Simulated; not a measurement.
# ReO6YSr2, PBE: a self-consistent calculation at fixed positions

Program: an electronic-structure code (development build), plane waves with its own PAW datasets. The cell matches entry 1534232 of the Crystallography Open Database, at 0.995 times its volume per atom.

## Input

Lengths are in Å, energies in eV and positions fractional. Keys for the starting density, mixing and convergence are left out.

```yaml
crystal:
  lattice:
    - [0.0, 4.092169, 4.092169]
    - [4.092169, 0.0, 4.092169]
    - [4.092169, 4.092169, 0.0]
  atoms:
    - { symbol: Re, position: [0.0, 0.0, 0.0] }
    - { symbol: O, position: [0.75, 0.25, 0.25] }
    - { symbol: O, position: [0.25, 0.75, 0.25] }
    - { symbol: O, position: [0.25, 0.75, 0.75] }
    - { symbol: O, position: [0.75, 0.25, 0.75] }
    - { symbol: O, position: [0.25, 0.25, 0.75] }
    - { symbol: O, position: [0.75, 0.75, 0.25] }
    - { symbol: "Y", position: [0.5, 0.5, 0.5] }
    - { symbol: Sr, position: [0.25, 0.25, 0.25] }
    - { symbol: Sr, position: [0.75, 0.75, 0.75] }
kpoints:
  mp_grid: { grid: [4, 4, 4], shift: [0.0, 0.0, 0.0] }
magnetization:
  spin_polarized: false
scf:
  occupations: { method: fermi_dirac }
  lower_state_search: "off"
hamiltonian:
  pseudopotentials: { kind: paw }
  xc: pbe
basis:
  ecutwfc: 420
```

## Result

- Free energy: -25219.1957 eV per cell, -2521.9196 eV per atom (its zero depends on the PAW datasets)
- Energy extrapolated to zero smearing: -25219.1091 eV per cell
- Valence electrons: 82
- k-points at the start of the run: 8
- Spin: not polarised

Electrons near each atom are the smooth valence density's integral over a sphere (radii in Å: Re 1.40, O 0.95, Y 1.40, Sr 1.40). The spheres may overlap, only waves up to 11 Å⁻¹ are summed, and the values aren't ionic charges.

| Atom | Electrons |
|---|---|
| Re 1 | 13.86 |
| O 2 | 5.72 |
| O 3 | 5.72 |
| O 4 | 5.72 |
| O 5 | 5.72 |
| O 6 | 5.72 |
| O 7 | 5.72 |
| Y 8 | 10.00 |
| Sr 9 | 7.98 |
| Sr 10 | 7.98 |

Long-wave Fourier components of the smooth valence density, as its integral over the cell times exp(-iG·r), in electrons:

| h k l | d, Å | Re | Im |
|---|---|---|---|
| 0 0 1 | 4.725 | 3.40 | 0.00 |
| 0 1 0 | 4.725 | 3.40 | 0.00 |
| 1 0 0 | 4.725 | 3.40 | 0.00 |
| 1 1 1 | 4.725 | 3.40 | 0.00 |
| 0 1 1 | 4.092 | 15.6 | 0.00 |
| 1 0 1 | 4.092 | 15.6 | 0.00 |
| 1 1 0 | 4.092 | 15.6 | 0.00 |
| 1 2 1 | 2.894 | 12.9 | 0.00 |
| 2 1 1 | 2.894 | 12.9 | 0.00 |
| 0 1 -1 | 2.894 | 12.9 | 0.00 |
| 1 0 -1 | 2.894 | 12.9 | 0.00 |
| 1 1 2 | 2.894 | 12.9 | 0.00 |
| 1 -1 0 | 2.894 | 12.9 | 0.00 |
| 0 1 2 | 2.468 | 2.20 | 0.00 |

This state isn't known to be the ground state.
